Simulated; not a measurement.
# Rh4As4H4Hg4, BLYP: a self-consistent calculation at fixed positions

Program: an electronic-structure code (development build), plane waves with its own PAW datasets. The cell is a known structure type with other elements put in, at an estimated volume. It was generated, and needn't be a real material.

## Input

Lengths are in Å, energies in eV and positions fractional. Keys for the starting density, mixing and convergence are left out.

```yaml
crystal:
  lattice:
    - [5.407781, 0.0, 0.0]
    - [0.0, 6.450547, 0.0]
    - [0.0, 0.0, 7.471521]
  atoms:
    - { symbol: Rh, position: [0.5348, 0.0965, 0.1222] }
    - { symbol: Rh, position: [0.9652, 0.9035, 0.6222] }
    - { symbol: Rh, position: [0.0348, 0.4035, 0.8778] }
    - { symbol: Rh, position: [0.4652, 0.5965, 0.3778] }
    - { symbol: As, position: [0.4099, 0.1076, 0.6233] }
    - { symbol: As, position: [0.0901, 0.8924, 0.1233] }
    - { symbol: As, position: [0.9099, 0.3924, 0.3767] }
    - { symbol: As, position: [0.5901, 0.6076, 0.8767] }
    - { symbol: H, position: [0.3565, 0.0076, 0.1305] }
    - { symbol: H, position: [0.1435, 0.9924, 0.6305] }
    - { symbol: H, position: [0.8565, 0.4924, 0.8695] }
    - { symbol: H, position: [0.6435, 0.5076, 0.3695] }
    - { symbol: Hg, position: [0.2459, 0.5066, 0.6159] }
    - { symbol: Hg, position: [0.2541, 0.4934, 0.1159] }
    - { symbol: Hg, position: [0.7459, 0.9934, 0.3841] }
    - { symbol: Hg, position: [0.7541, 0.0066, 0.8841] }
kpoints:
  mp_grid: { grid: [4, 3, 3], shift: [0.0, 0.5, 0.0] }
magnetization:
  spin_polarized: false
scf:
  occupations: { method: fermi_dirac, width: 0.0108 }
  lower_state_search: "off"
hamiltonian:
  pseudopotentials: { kind: paw }
  xc: blyp
basis:
  ecutwfc: 420
```

## Result

- Free energy: -100529.6929 eV per cell, -6283.1058 eV per atom (its zero depends on the PAW datasets)
- Energy extrapolated to zero smearing: -100529.6898 eV per cell
- Valence electrons: 212
- k-points at the start of the run: 12
- Spin: not polarised

Electrons near each atom are the smooth valence density's integral over a sphere (radii in Å: Rh 1.40, As 1.40, H 0.66, Hg 1.40). The spheres may overlap, only waves up to 11 Å⁻¹ are summed, and the values aren't ionic charges.

| Atom | Electrons |
|---|---|
| Rh 1 | 17.20 |
| Rh 2 | 17.20 |
| Rh 3 | 17.20 |
| Rh 4 | 17.20 |
| As 5 | 14.00 |
| As 6 | 14.00 |
| As 7 | 14.00 |
| As 8 | 14.00 |
| H 9 | 1.57 |
| H 10 | 1.57 |
| H 11 | 1.57 |
| H 12 | 1.57 |
| Hg 13 | 19.16 |
| Hg 14 | 19.16 |
| Hg 15 | 19.16 |
| Hg 16 | 19.16 |

Long-wave Fourier components of the smooth valence density, as its integral over the cell times exp(-iG·r), in electrons:

| h k l | d, Å | Re | Im |
|---|---|---|---|
| 0 1 1 | 4.883 | 0.00 | -2.77 |
| 0 1 -1 | 4.883 | 0.00 | -2.77 |
| 1 0 1 | 4.381 | 0.00 | 10.8 |
| 1 0 -1 | 4.381 | 0.00 | -10.8 |
| 1 1 0 | 4.144 | 0.00 | 48.4 |
| 1 -1 0 | 4.144 | 0.00 | 48.4 |
| 0 0 2 | 3.736 | 9.13 | 0.00 |
| 1 1 1 | 3.624 | -7.71 | -13.0 |
| 1 1 -1 | 3.624 | -7.71 | 13.0 |
| 1 -1 1 | 3.624 | -7.71 | 13.0 |
| 1 -1 -1 | 3.624 | -7.71 | -13.0 |
| 0 1 2 | 3.233 | 0.00 | -20.5 |
| 0 1 -2 | 3.233 | 0.00 | 20.5 |
| 0 2 0 | 3.225 | 80.8 | 0.00 |

This state isn't known to be the ground state.
